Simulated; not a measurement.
# Mo2O4, PBE +U with spin-orbit coupling: a self-consistent calculation at fixed positions

Program: an electronic-structure code (development build), plane waves with its own PAW datasets. The cell is a known structure type with other elements put in, at an estimated volume. It was generated, and needn't be a real material.

## Input

Lengths are in Å, energies in eV and positions fractional. Keys for the starting density, mixing and convergence are left out.

```yaml
crystal:
  lattice:
    - [4.73819816, 0.0, 0.0]
    - [0.0, 4.73819816, 0.0]
    - [0.0, 0.0, 3.1146625]
  atoms:
    - { symbol: Mo, position: [0.0, 0.0, 0.0] }
    - { symbol: Mo, position: [0.5, 0.5, 0.5] }
    - { symbol: O, position: [0.304, 0.304, 0.0] }
    - { symbol: O, position: [0.696, 0.696, 0.0] }
    - { symbol: O, position: [0.804, 0.196, 0.5] }
    - { symbol: O, position: [0.196, 0.804, 0.5] }
kpoints:
  mp_grid: { grid: [4, 4, 6], shift: [0.0, 0.0, 0.5] }
magnetization:
  noncollinear: true
  spin_orbit: true
scf:
  occupations: { method: gaussian, width: 0.0139 }
hamiltonian:
  pseudopotentials: { kind: paw_fr }
  xc: pbe
  hubbard:
    projectors: all-electron-ortho-atomic
    sites: [{ species: Mo, l: d, u_eff: 1.26 }]
basis:
  ecutwfc: 420
```

## Result

- Free energy: -12181.4728 eV per cell, -2030.2455 eV per atom (its zero depends on the PAW datasets)
- Energy extrapolated to zero smearing: -12181.4724 eV per cell
- Valence electrons: 52
- k-points at the start of the run: 18
- Spin: spinor wavefunctions, with every site's spin moment under 0.01 μB

Electrons near each atom are the smooth valence density's integral over a sphere (radii in Å: Mo 1.40, O 0.95). The spheres may overlap, only waves up to 11 Å⁻¹ are summed, and the values aren't ionic charges.

| Atom | Electrons |
|---|---|
| Mo 1 | 12.99 |
| Mo 2 | 12.99 |
| O 3 | 5.74 |
| O 4 | 5.74 |
| O 5 | 5.74 |
| O 6 | 5.74 |

Eigenvalues of the Hubbard occupation matrices (spin and orbital together):

- Mo 1 4d: 0.34 0.34 0.34 0.34 0.41 0.41 0.52 0.52 0.55 0.55
- Mo 2 4d: 0.34 0.34 0.34 0.34 0.41 0.41 0.52 0.52 0.55 0.55

Long-wave Fourier components of the smooth valence density, as its integral over the cell times exp(-iG·r), in electrons:

| h k l | d, Å | Re | Im |
|---|---|---|---|
| 1 1 0 | 3.350 | 18.8 | 0.00 |
| 1 -1 0 | 3.350 | 18.8 | 0.00 |
| 0 1 1 | 2.603 | 7.68 | 0.00 |
| 0 1 -1 | 2.603 | 7.68 | 0.00 |
| 1 0 1 | 2.603 | 7.68 | 0.00 |
| 1 0 -1 | 2.603 | 7.68 | 0.00 |
| 0 2 0 | 2.369 | 0.03 | 0.00 |
| 2 0 0 | 2.369 | 0.03 | 0.00 |
| 1 1 1 | 2.281 | -12.6 | 0.00 |
| 1 1 -1 | 2.281 | -12.6 | 0.00 |
| 1 -1 1 | 2.281 | 12.6 | 0.00 |
| 1 -1 -1 | 2.281 | 12.6 | 0.00 |
| 1 2 0 | 2.119 | 7.74 | 0.00 |
| 1 -2 0 | 2.119 | -7.74 | 0.00 |

A later search on this cell and these settings reached a state 153 meV per atom lower, so the state above isn't the ground state.
